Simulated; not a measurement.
# NiTbC2, a composed functional: a self-consistent calculation at fixed positions

Program: an electronic-structure code (development build), plane waves with its own PAW datasets. The cell is a known structure type with other elements put in, at an estimated volume. It was generated, and needn't be a real material.

## Input

Lengths are in Å, energies in eV and positions fractional. Keys for the starting density, mixing and convergence are left out.

```yaml
crystal:
  lattice:
    - [-3.522189, 0.0, 0.0]
    - [0.0, -2.238037, 3.000347]
    - [0.0, 2.238037, 3.000347]
  atoms:
    - { symbol: Ni, position: [0.5, 0.612, 0.612] }
    - { symbol: Tb, position: [0.0, 0.0, 0.0] }
    - { symbol: C, position: [0.5, 0.149, 0.455] }
    - { symbol: C, position: [0.5, 0.455, 0.149] }
kpoints:
  mp_grid: { grid: [5, 5, 5], shift: [0.5, 0.5, 0.5] }
magnetization:
  spin_polarized: false
scf:
  occupations: { method: gaussian, width: 0.1286 }
  lower_state_search: standard
hamiltonian:
  pseudopotentials: { kind: paw }
  xc: { exchange: r2scan, correlation: pbe }
basis:
  ecutwfc: 500
```

## Result

- Free energy: -16299.9539 eV per cell, -4074.9885 eV per atom (its zero depends on the PAW datasets)
- Energy extrapolated to zero smearing: -16299.9425 eV per cell
- Valence electrons: 45
- k-points at the start of the run: 27
- Spin: not polarised

Electrons near each atom are the smooth valence density's integral over a sphere (radii in Å: Ni 1.38, Tb 1.40, C 1.06). The spheres may overlap, only waves up to 11 Å⁻¹ are summed, and the values aren't ionic charges.

| Atom | Electrons |
|---|---|
| Ni 1 | 18.57 |
| Tb 2 | 16.86 |
| C 3 | 4.30 |
| C 4 | 4.30 |

Long-wave Fourier components of the smooth valence density, as its integral over the cell times exp(-iG·r), in electrons:

| h k l | d, Å | Re | Im |
|---|---|---|---|
| 0 0 1 | 3.588 | 0.88 | 6.56 |
| 0 1 0 | 3.588 | 0.88 | 6.56 |
| 1 0 0 | 3.522 | -7.08 | 0.00 |
| 0 1 1 | 3.000 | 9.96 | -10.6 |
| 1 0 1 | 2.514 | 20.0 | -5.96 |
| 1 0 -1 | 2.514 | 20.0 | 5.96 |
| 1 1 0 | 2.514 | 20.0 | -5.96 |
| 1 -1 0 | 2.514 | 20.0 | 5.96 |
| 1 1 1 | 2.284 | 9.66 | 9.46 |
| 1 -1 -1 | 2.284 | 9.66 | -9.46 |
| 0 1 -1 | 2.238 | 19.0 | 0.00 |
| 1 1 -1 | 1.889 | -2.12 | 0.00 |
| 1 -1 1 | 1.889 | -2.12 | 0.00 |
| 0 1 2 | 1.826 | 12.5 | 8.92 |

This state isn't known to be the ground state.
